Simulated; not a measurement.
# Fe8Ce4, PBE +U: a self-consistent calculation at fixed positions

Program: an electronic-structure code (development build), plane waves with its own PAW datasets. The cell matches entry 1540986 of the Crystallography Open Database, at 0.989 times its volume per atom.

## Input

Lengths are in Å, energies in eV and positions fractional. Keys for the starting density, mixing and convergence are left out.

```yaml
crystal:
  lattice:
    - [3.64655288, 3.64655288, 7.29310576]
    - [-3.64655288, 3.64655288, 0.0]
    - [3.64655288, 3.64655288, 0.0]
  atoms:
    - { symbol: Fe, position: [0.125, 0.5, 0.625], spin: 4.0 }
    - { symbol: Fe, position: [0.625, 0.0, 0.625], spin: 4.0 }
    - { symbol: Fe, position: [0.375, 0.75, 0.625], spin: 4.0 }
    - { symbol: Fe, position: [0.875, 0.25, 0.625], spin: 4.0 }
    - { symbol: Fe, position: [0.125, 0.5, 0.125], spin: 4.0 }
    - { symbol: Fe, position: [0.625, 0.0, 0.125], spin: 4.0 }
    - { symbol: Fe, position: [0.375, 0.25, 0.625], spin: 4.0 }
    - { symbol: Fe, position: [0.875, 0.75, 0.625], spin: 4.0 }
    - { symbol: Ce, position: [0.0, 0.0, 0.0], spin: 1.0 }
    - { symbol: Ce, position: [0.5, 0.5, 0.0], spin: 1.0 }
    - { symbol: Ce, position: [0.25, 0.0, 0.25], spin: 1.0 }
    - { symbol: Ce, position: [0.75, 0.5, 0.25], spin: 1.0 }
kpoints:
  mp_grid: { grid: [3, 4, 4], shift: [0.5, 0.5, 0.0] }
magnetization:
  spin_polarized: true
scf:
  occupations: { method: fermi_dirac }
hamiltonian:
  pseudopotentials: { kind: paw }
  xc: pbe
  hubbard:
    projectors: all-electron-ortho-atomic
    sites:
      - { species: Ce, l: f, u_eff: 6.87 }
      - { species: Fe, l: d, u_eff: 4.67 }
basis:
  ecutwfc: 420
```

## Result

- Free energy: -62117.2564 eV per cell, -5176.4380 eV per atom (its zero depends on the PAW datasets)
- Energy extrapolated to zero smearing: -62117.1237 eV per cell
- Valence electrons: 176
- k-points at the start of the run: 24 (the crystal's symmetry wasn't imposed)
- Spin: collinear
- Total spin moment of the cell: about 15.4 μB

Electrons near each atom are the smooth valence density's integral over a sphere (radii in Å: Fe 1.40, Ce 1.40). The spheres may overlap, only waves up to 11 Å⁻¹ are summed, and the values aren't ionic charges. The spin moments are the program's own, from other spheres that don't overlap.

| Atom | Electrons | Spin moment, μB |
|---|---|---|
| Fe 1 | 15.77 | 2.71 |
| Fe 2 | 15.77 | 2.71 |
| Fe 3 | 15.77 | 2.72 |
| Fe 4 | 15.77 | 2.72 |
| Fe 5 | 15.77 | 2.71 |
| Fe 6 | 15.77 | 2.71 |
| Fe 7 | 15.77 | 2.72 |
| Fe 8 | 15.77 | 2.72 |
| Ce 9 | 9.68 | -1.33 |
| Ce 10 | 9.68 | -1.33 |
| Ce 11 | 9.68 | -1.33 |
| Ce 12 | 9.68 | -1.33 |

Long-wave Fourier components of the smooth valence density, as its integral over the cell times exp(-iG·r), in electrons:

| h k l | d, Å | Re | Im |
|---|---|---|---|
| 0 0 1 | 4.211 | -23.4 | 23.4 |
| 1 1 0 | 4.211 | -23.4 | 23.4 |
| 1 -1 0 | 4.211 | -23.4 | 23.4 |
| 2 0 1 | 4.211 | -23.4 | -23.4 |
| 0 2 0 | 2.579 | 13.6 | 0.00 |
| 1 1 -1 | 2.579 | 13.6 | 0.00 |
| 1 -1 -1 | 2.579 | 13.6 | 0.00 |
| 2 0 2 | 2.579 | 13.6 | 0.00 |
| 3 1 1 | 2.579 | 13.6 | 0.00 |
| 3 -1 1 | 2.579 | 13.6 | 0.00 |
| 0 2 -1 | 2.199 | 30.2 | 30.2 |
| 1 -1 2 | 2.199 | 30.3 | 30.3 |
| 2 -2 1 | 2.199 | 30.2 | 30.2 |
| 3 -1 2 | 2.199 | 30.3 | -30.3 |

This state isn't known to be the ground state. An open f shell has many self-consistent states, and a run often ends in a higher one.
